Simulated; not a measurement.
# Nd2Co2SiC, a composed functional: a self-consistent calculation at fixed positions

Program: an electronic-structure code (development build), plane waves with its own PAW datasets. The cell is strained, with displaced atoms. It was generated, and needn't be a real material.

## Input

Lengths are in Å, energies in eV and positions fractional. Keys for the starting density, mixing and convergence are left out.

```yaml
crystal:
  lattice:
    - [-2.032885, 3.041113, 4.294261]
    - [4.044437, -0.046182, 0.022079]
    - [1.962137, 3.006921, -4.302468]
  atoms:
    - { symbol: Nd, position: [0.291965, 0.881911, 0.70077] }
    - { symbol: Nd, position: [0.743211, 0.157966, 0.338267] }
    - { symbol: Co, position: [0.758077, 0.522986, 0.758965] }
    - { symbol: Co, position: [0.229892, 0.529578, 0.233201] }
    - { symbol: Si, position: [0.015228, 0.024566, 0.997825] }
    - { symbol: C, position: [0.498327, 0.529017, 0.494759] }
kpoints:
  mp_grid: { grid: [4, 5, 4], shift: [0.5, 0.5, 0.5] }
magnetization:
  spin_polarized: false
scf:
  occupations: { method: methfessel_paxton, width: 0.0845 }
  lower_state_search: "off"
hamiltonian:
  pseudopotentials: { kind: paw }
  xc:
    exchange: { pbe: { weight: 1.0, kappa: 1.099, mu: 0.1555 } }
    correlation: pbe
basis:
  ecutwfc: 420
```

## Result

- Free energy: -25604.1784 eV per cell, -4267.3631 eV per atom (its zero depends on the PAW datasets)
- Energy extrapolated to zero smearing: -25604.1788 eV per cell
- Valence electrons: 70
- k-points at the start of the run: 40
- Spin: not polarised

Electrons near each atom are the smooth valence density's integral over a sphere (radii in Å: Nd 1.40, Co 1.39, Si 1.40, C 1.06). The spheres may overlap, only waves up to 11 Å⁻¹ are summed, and the values aren't ionic charges.

| Atom | Electrons |
|---|---|
| Nd 1 | 11.58 |
| Nd 2 | 11.61 |
| Co 3 | 17.53 |
| Co 4 | 17.53 |
| Si 5 | 3.35 |
| C 6 | 4.57 |

Long-wave Fourier components of the smooth valence density, as its integral over the cell times exp(-iG·r), in electrons:

| h k l | d, Å | Re | Im |
|---|---|---|---|
| 0 0 1 | 4.956 | -6.85 | 1.05 |
| 1 0 0 | 4.944 | -1.17 | 0.15 |
| 1 0 -1 | 4.309 | 18.9 | -0.13 |
| 0 1 0 | 3.676 | -17.8 | 3.47 |
| 1 -1 -1 | 3.645 | -30.1 | -5.56 |
| 1 -1 0 | 3.398 | -11.6 | -0.17 |
| 0 1 1 | 3.326 | -11.3 | 3.13 |
| 1 0 1 | 3.023 | -9.17 | -4.52 |
| 0 1 -1 | 2.682 | 5.09 | -0.14 |
| 2 -1 -1 | 2.654 | 11.0 | 0.03 |
| 1 1 0 | 2.643 | 8.06 | -1.98 |
| 1 -1 -2 | 2.623 | 11.4 | 2.73 |
| 1 0 -2 | 2.597 | 9.14 | 1.24 |
| 2 0 -1 | 2.592 | 7.83 | -0.69 |

This state isn't known to be the ground state.
